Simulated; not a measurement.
# Cr2Rb4F12, r2SCAN: a self-consistent calculation at fixed positions

Program: an electronic-structure code (development build), plane waves with its own PAW datasets. The cell is a slab in vacuum. It was generated, and needn't be a real material.

## Input

Lengths are in Å, energies in eV and positions fractional. Keys for the starting density, mixing and convergence are left out.

```yaml
crystal:
  lattice:
    - [6.053035, 0.0, 0.0]
    - [-3.033189, -5.332244, 0.0]
    - [0.0, 0.0, 23.726475]
  atoms:
    - { symbol: Cr, position: [0.973521, 0.035019, 0.018944], spin: 3.0 }
    - { symbol: Cr, position: [0.568209, 0.290447, 0.225016], spin: 3.0 }
    - { symbol: Rb, position: [0.63633, 0.351151, 0.064394] }
    - { symbol: Rb, position: [0.243898, 0.634551, 0.271886] }
    - { symbol: Rb, position: [0.921733, 0.960423, 0.177818] }
    - { symbol: Rb, position: [0.559546, 0.267362, 0.368971] }
    - { symbol: F, position: [0.088499, 0.865903, 0.05772] }
    - { symbol: F, position: [0.732687, 0.156011, 0.258276] }
    - { symbol: F, position: [0.11914, 0.287259, 0.070866] }
    - { symbol: F, position: [0.740431, 0.56338, 0.254581] }
    - { symbol: F, position: [0.446712, 0.462111, 0.179042] }
    - { symbol: F, position: [0.056457, 0.712668, 0.384469] }
    - { symbol: F, position: [0.466611, 0.043384, 0.176935] }
    - { symbol: F, position: [0.054812, 0.304514, 0.379111] }
    - { symbol: F, position: [0.874857, 0.457526, 0.181648] }
    - { symbol: F, position: [0.456685, 0.710769, 0.371934] }
    - { symbol: F, position: [0.685291, 0.855482, 0.056413] }
    - { symbol: F, position: [0.333502, 0.155313, 0.265033] }
kpoints:
  mp_grid: { grid: [4, 4, 1], shift: [0.0, 0.5, 0.0] }
magnetization:
  spin_polarized: true
scf:
  occupations: { method: fermi_dirac, width: 0.0117 }
hamiltonian:
  pseudopotentials: { kind: paw }
  xc: r2scan
basis:
  ecutwfc: 500
```

## Result

- Free energy: -29600.8051 eV per cell, -1644.4892 eV per atom (its zero depends on the PAW datasets)
- Energy extrapolated to zero smearing: -29600.8012 eV per cell
- Valence electrons: 148
- k-points at the start of the run: 8
- Spin: collinear
- Total spin moment of the cell: about 4.0 μB

Electrons near each atom are the smooth valence density's integral over a sphere (radii in Å: Cr 1.40, Rb 1.40, F 0.96). The spheres may overlap, only waves up to 11 Å⁻¹ are summed, and the values aren't ionic charges. The spin moments are the program's own, from other spheres that don't overlap.

| Atom | Electrons | Spin moment, μB |
|---|---|---|
| Cr 1 | 14.29 | 2.48 |
| Cr 2 | 17.27 | 1.34 |
| Rb 3 | 7.44 | 0.00 |
| Rb 4 | 7.47 | 0.00 |
| Rb 5 | 7.46 | 0.00 |
| Rb 6 | 7.45 | 0.00 |
| F 7 | 6.75 | 0.01 |
| F 8 | 6.80 | 0.05 |
| F 9 | 6.73 | 0.03 |
| F 10 | 6.86 | 0.01 |
| F 11 | 6.74 | 0.03 |
| F 12 | 6.45 | -0.59 |
| F 13 | 6.78 | 0.00 |
| F 14 | 6.45 | -0.59 |
| F 15 | 6.76 | 0.00 |
| F 16 | 6.50 | -0.51 |
| F 17 | 6.75 | 0.04 |
| F 18 | 6.93 | 0.03 |

Long-wave Fourier components of the smooth valence density, as the integral over the cell of the density times exp(-iG·r), in electrons:

| h k l | d, Å | Re | Im |
|---|---|---|---|
| 0 0 1 | 23.727 | 32.5 | -104 |
| 0 0 2 | 11.863 | -25.9 | -17.1 |
| 0 0 3 | 7.909 | 15.4 | -5.96 |
| 0 0 4 | 5.932 | 13.2 | -6.44 |
| 0 1 0 | 5.332 | 2.22 | -22.2 |
| 1 -1 0 | 5.267 | 5.60 | -15.6 |
| 1 0 0 | 5.261 | -1.91 | 11.0 |
| 0 1 1 | 5.202 | -0.91 | 1.17 |
| 0 1 -1 | 5.202 | 37.9 | -15.4 |
| 1 -1 1 | 5.142 | 3.17 | 4.68 |
| 1 -1 -1 | 5.142 | 39.5 | -7.58 |
| 1 0 1 | 5.137 | 19.8 | 25.3 |
| 1 0 -1 | 5.137 | 3.58 | -3.25 |
| 0 1 2 | 4.864 | 10.8 | 4.81 |

This state isn't known to be the ground state.
